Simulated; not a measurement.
# Al2HgSe4, r2SCAN: a self-consistent calculation at fixed positions

Program: an electronic-structure code (development build), plane waves with its own PAW datasets. The cell is a known structure type with other elements put in, at an estimated volume, with no exact symmetry. It was generated, and needn't be a real material.

## Input

Lengths are in Å, energies in eV and positions fractional. Keys for the starting density, mixing and convergence are left out.

```yaml
crystal:
  lattice:
    - [0.05377791, 5.6228863, 0.11652816]
    - [5.63446839, 0.05377791, -0.00965358]
    - [2.85320468, 2.72870401, -5.2861913]
  atoms:
    - { symbol: Al, position: [0.754347, 0.253798, 0.493099] }
    - { symbol: Hg, position: [0.002067, 0.000103, 0.004646] }
    - { symbol: Se, position: [0.40335, 0.413529, 0.72367] }
    - { symbol: Se, position: [0.582326, 0.124274, 0.277957] }
    - { symbol: Se, position: [0.86762, 0.866856, 0.721551] }
    - { symbol: Se, position: [0.133703, 0.605061, 0.276205] }
    - { symbol: Al, position: [0.506431, 0.494357, 0.990021] }
kpoints:
  mp_grid: { grid: [4, 4, 4], shift: [0.5, 0.5, 0.5] }
magnetization:
  spin_polarized: false
scf:
  occupations: { method: fermi_dirac }
  lower_state_search: "off"
hamiltonian:
  pseudopotentials: { kind: paw }
  xc: r2scan
basis:
  ecutwfc: 500
```

## Result

- Free energy: -36826.5812 eV per cell, -5260.9402 eV per atom (its zero depends on the PAW datasets)
- Energy extrapolated to zero smearing: -36826.5812 eV per cell
- Valence electrons: 90
- k-points at the start of the run: 32
- Spin: not polarised

Electrons near each atom are the smooth valence density's integral over a sphere (radii in Å: Al 1.40, Hg 1.40, Se 1.40). The spheres may overlap, only waves up to 11 Å⁻¹ are summed, and the values aren't ionic charges.

| Atom | Electrons |
|---|---|
| Al 1 | 2.36 |
| Hg 2 | 18.67 |
| Se 3 | 15.25 |
| Se 4 | 15.26 |
| Se 5 | 15.24 |
| Se 6 | 15.21 |
| Al 7 | 2.40 |

Long-wave Fourier components of the smooth valence density, as its integral over the cell times exp(-iG·r), in electrons:

| h k l | d, Å | Re | Im |
|---|---|---|---|
| 0 0 1 | 5.336 | 7.37 | -0.45 |
| 1 0 0 | 5.059 | 10.3 | 0.25 |
| 0 1 1 | 4.990 | 11.1 | -0.93 |
| 0 1 0 | 4.974 | 11.3 | 0.29 |
| 1 0 1 | 4.889 | 10.1 | -1.53 |
| 1 1 1 | 4.017 | 15.8 | -0.79 |
| 1 -1 0 | 3.941 | 15.5 | -0.55 |
| 1 1 0 | 3.251 | 14.2 | 44.3 |
| 1 -1 -1 | 3.219 | 15.9 | -44.3 |
| 1 1 2 | 3.169 | 14.3 | -44.5 |
| 1 -1 1 | 3.123 | 12.3 | 43.2 |
| 1 0 -1 | 3.063 | 17.4 | -0.69 |
| 0 1 2 | 3.013 | 16.5 | -2.17 |
| 0 1 -1 | 3.002 | 15.8 | 1.55 |

This state isn't known to be the ground state.
